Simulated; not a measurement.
# Gd3S3I3, a composed functional: a self-consistent calculation at fixed positions

Program: an electronic-structure code (development build), plane waves with its own PAW datasets. The cell is strained, with displaced atoms. It was generated, and needn't be a real material.

## Input

Lengths are in Å, energies in eV and positions fractional. Keys for the starting density, mixing and convergence are left out.

```yaml
crystal:
  lattice:
    - [5.350481, 9.047781, 0.259574]
    - [-5.299077, 9.018103, 0.147167]
    - [0.04375, 0.0914, 4.186649]
  atoms:
    - { symbol: Gd, position: [0.787655, 0.387801, 0.471343] }
    - { symbol: Gd, position: [0.393246, 0.81097, 0.444692] }
    - { symbol: Gd, position: [0.816147, 0.820261, 0.488616] }
    - { symbol: S, position: [0.193962, 0.150791, 0.472678] }
    - { symbol: S, position: [0.205058, 0.611587, 0.48717] }
    - { symbol: S, position: [0.616344, 0.192952, 0.51138] }
    - { symbol: I, position: [0.523087, 0.993414, 0.993156] }
    - { symbol: I, position: [0.977477, 0.510327, 0.037986] }
    - { symbol: I, position: [0.515399, 0.512617, 0.016832] }
kpoints:
  mp_grid: { grid: [2, 2, 4], shift: [0.0, 0.0, 0.5] }
magnetization:
  spin_polarized: false
scf:
  occupations: { method: fermi_dirac }
  lower_state_search: "off"
hamiltonian:
  pseudopotentials: { kind: paw }
  xc: { exchange: b88, correlation: pbe }
basis:
  ecutwfc: 420
```

## Result

- Free energy: -53388.3144 eV per cell, -5932.0349 eV per atom (its zero depends on the PAW datasets)
- Energy extrapolated to zero smearing: -53386.8427 eV per cell
- Valence electrons: 123
- k-points at the start of the run: 8
- Spin: not polarised

Electrons near each atom are the smooth valence density's integral over a sphere (radii in Å: Gd 1.40, S 1.32, I 1.40). The spheres may overlap, only waves up to 11 Å⁻¹ are summed, and the values aren't ionic charges.

| Atom | Electrons |
|---|---|
| Gd 1 | 15.70 |
| Gd 2 | 15.68 |
| Gd 3 | 15.68 |
| S 4 | 4.96 |
| S 5 | 4.94 |
| S 6 | 4.98 |
| I 7 | 15.01 |
| I 8 | 15.03 |
| I 9 | 15.05 |

Long-wave Fourier components of the smooth valence density, as the integral over the cell of the density times exp(-iG·r), in electrons:

| h k l | d, Å | Re | Im |
|---|---|---|---|
| 1 0 0 | 9.191 | -19.0 | 20.0 |
| 0 1 0 | 9.152 | -14.3 | 16.2 |
| 1 1 0 | 9.026 | -13.6 | -14.7 |
| 1 -1 0 | 5.324 | -27.0 | -2.42 |
| 2 1 0 | 5.250 | -29.3 | 3.00 |
| 1 2 0 | 5.228 | -30.5 | 2.59 |
| 2 0 0 | 4.596 | 13.7 | 17.2 |
| 0 2 0 | 4.576 | 19.4 | 19.4 |
| 2 2 0 | 4.513 | 9.46 | -26.8 |
| 0 0 1 | 4.183 | -12.7 | -12.3 |
| 1 0 1 | 3.867 | -10.9 | -6.94 |
| 1 1 1 | 3.861 | -20.1 | 6.92 |
| 0 1 1 | 3.811 | -9.16 | -3.47 |
| 0 1 -1 | 3.798 | -16.2 | -12.1 |

This state isn't known to be the ground state. Spin polarisation was switched off, and a magnetic state may lie much lower.
